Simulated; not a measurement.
# V2Cl6Rb2, PBE +U: a self-consistent calculation at fixed positions

Program: an electronic-structure code (development build), plane waves with its own PAW datasets. The cell is a known structure type with other elements put in, at an estimated volume. It was generated, and needn't be a real material.

## Input

Lengths are in Å, energies in eV and positions fractional. Keys for the starting density, mixing and convergence are left out.

```yaml
crystal:
  lattice:
    - [0.0, 5.16994598, 5.16994598]
    - [5.16994598, 0.0, 5.16994598]
    - [5.16994598, 5.16994598, 0.0]
  atoms:
    - { symbol: V, position: [0.0, 0.0, 0.0], spin: 3.0 }
    - { symbol: V, position: [0.5, 0.5, 0.5], spin: -3.0 }
    - { symbol: Cl, position: [0.75, 0.25, 0.25] }
    - { symbol: Cl, position: [0.25, 0.75, 0.75] }
    - { symbol: Cl, position: [0.25, 0.75, 0.25] }
    - { symbol: Cl, position: [0.75, 0.25, 0.75] }
    - { symbol: Cl, position: [0.25, 0.25, 0.75] }
    - { symbol: Cl, position: [0.75, 0.75, 0.25] }
    - { symbol: Rb, position: [0.25, 0.25, 0.25] }
    - { symbol: Rb, position: [0.75, 0.75, 0.75] }
kpoints:
  mp_grid: { grid: [3, 3, 3], shift: [0.0, 0.0, 0.0] }
magnetization:
  spin_polarized: true
scf:
  occupations: { method: fermi_dirac }
hamiltonian:
  pseudopotentials: { kind: paw }
  xc: pbe
  hubbard:
    projectors: all-electron-ortho-atomic
    sites: [{ species: V, l: d, u_eff: 6.45 }]
basis:
  ecutwfc: 420
```

## Result

- Free energy: -18847.6960 eV per cell, -1884.7696 eV per atom (its zero depends on the PAW datasets)
- Energy extrapolated to zero smearing: -18847.6960 eV per cell
- Valence electrons: 86
- k-points at the start of the run: 4
- Spin: collinear
- Total spin moment of the cell: about 0.0 μB

Electrons near each atom are the smooth valence density's integral over a sphere (radii in Å: V 1.40, Cl 1.28, Rb 1.40). The spheres may overlap, only waves up to 11 Å⁻¹ are summed, and the values aren't ionic charges. The spin moments are the program's own, from other spheres that don't overlap.

| Atom | Electrons | Spin moment, μB |
|---|---|---|
| V 1 | 11.62 | 2.60 |
| V 2 | 11.62 | -2.60 |
| Cl 3 | 6.26 | 0.00 |
| Cl 4 | 6.26 | 0.00 |
| Cl 5 | 6.26 | 0.00 |
| Cl 6 | 6.26 | 0.00 |
| Cl 7 | 6.26 | 0.00 |
| Cl 8 | 6.26 | 0.00 |
| Rb 9 | 7.43 | 0.00 |
| Rb 10 | 7.43 | 0.00 |

Long-wave Fourier components of the smooth valence density, as its integral over the cell times exp(-iG·r), in electrons:

| h k l | d, Å | Re | Im |
|---|---|---|---|
| 0 1 1 | 5.170 | 19.5 | 0.00 |
| 1 0 1 | 5.170 | 19.5 | 0.00 |
| 1 1 0 | 5.170 | 19.5 | 0.00 |
| 0 1 -1 | 3.656 | 19.8 | 0.00 |
| 1 0 -1 | 3.656 | 19.8 | 0.00 |
| 1 1 2 | 3.656 | 19.8 | 0.00 |
| 1 2 1 | 3.656 | 19.8 | 0.00 |
| 1 -1 0 | 3.656 | 19.8 | 0.00 |
| 2 1 1 | 3.656 | 19.8 | 0.00 |
| 0 0 2 | 2.985 | -12.9 | 0.00 |
| 0 2 0 | 2.985 | -12.9 | 0.00 |
| 2 0 0 | 2.985 | -12.9 | 0.00 |
| 2 2 2 | 2.985 | -12.9 | 0.00 |
| 0 2 2 | 2.585 | 38.0 | 0.00 |

This state isn't known to be the ground state.
